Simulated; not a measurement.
# Ba2P4Zn4, RPBE: a self-consistent calculation at fixed positions

Program: an electronic-structure code (development build), plane waves with its own PAW datasets. The cell is strained, with displaced atoms. It was generated, and needn't be a real material.

## Input

Lengths are in Å, energies in eV and positions fractional. Keys for the starting density, mixing and convergence are left out.

```yaml
crystal:
  lattice:
    - [0.034533, 8.130909, 0.031178]
    - [4.016818, 0.017267, 0.044138]
    - [1.944404, 2.015706, -6.663018]
  atoms:
    - { symbol: Ba, position: [0.980942, 0.998225, 0.013253] }
    - { symbol: Ba, position: [0.473843, 0.995125, 0.97384] }
    - { symbol: P, position: [0.191061, 0.344906, 0.273552] }
    - { symbol: P, position: [0.68494, 0.38185, 0.293823] }
    - { symbol: P, position: [0.332739, 0.634695, 0.711488] }
    - { symbol: P, position: [0.809987, 0.634972, 0.731335] }
    - { symbol: Zn, position: [0.375338, 0.270648, 0.467583] }
    - { symbol: Zn, position: [0.895445, 0.231919, 0.500543] }
    - { symbol: Zn, position: [0.114884, 0.788316, 0.471174] }
    - { symbol: Zn, position: [0.620896, 0.679308, 0.491416] }
kpoints:
  mp_grid: { grid: [3, 5, 3], shift: [0.5, 0.0, 0.5] }
magnetization:
  spin_polarized: false
scf:
  occupations: { method: fermi_dirac }
  lower_state_search: "off"
hamiltonian:
  pseudopotentials: { kind: paw }
  xc: rpbe
basis:
  ecutwfc: 420
```

## Result

- Free energy: -28257.2100 eV per cell, -2825.7210 eV per atom (its zero depends on the PAW datasets)
- Energy extrapolated to zero smearing: -28257.2055 eV per cell
- Valence electrons: 88
- k-points at the start of the run: 23
- Spin: not polarised

Electrons near each atom are the smooth valence density's integral over a sphere (radii in Å: Ba 1.40, P 1.39, Zn 1.40). The spheres may overlap, only waves up to 11 Å⁻¹ are summed, and the values aren't ionic charges.

| Atom | Electrons |
|---|---|
| Ba 1 | 7.37 |
| Ba 2 | 7.39 |
| P 3 | 4.71 |
| P 4 | 4.79 |
| P 5 | 4.53 |
| P 6 | 4.50 |
| Zn 7 | 11.40 |
| Zn 8 | 11.34 |
| Zn 9 | 11.36 |
| Zn 10 | 11.64 |

Long-wave Fourier components of the smooth valence density, as its integral over the cell times exp(-iG·r), in electrons:

| h k l | d, Å | Re | Im |
|---|---|---|---|
| 1 0 0 | 7.796 | 0.52 | -0.87 |
| 0 0 1 | 6.691 | -31.5 | -4.00 |
| 1 0 1 | 5.987 | -3.13 | -1.51 |
| 1 0 -1 | 4.487 | 1.78 | 1.36 |
| 2 0 0 | 3.898 | 6.11 | 3.07 |
| 2 0 1 | 3.882 | -1.98 | 3.75 |
| 0 1 0 | 3.870 | 0.49 | -0.86 |
| 0 1 1 | 3.824 | 5.08 | 1.71 |
| 1 1 1 | 3.570 | -3.97 | 2.00 |
| 1 -1 0 | 3.564 | 7.82 | -2.88 |
| 1 0 2 | 3.450 | 4.86 | -2.82 |
| 1 1 0 | 3.376 | 5.31 | -3.74 |
| 0 0 2 | 3.346 | 33.7 | 8.50 |
| 1 -1 -1 | 3.311 | -3.82 | 4.62 |

This state isn't known to be the ground state.
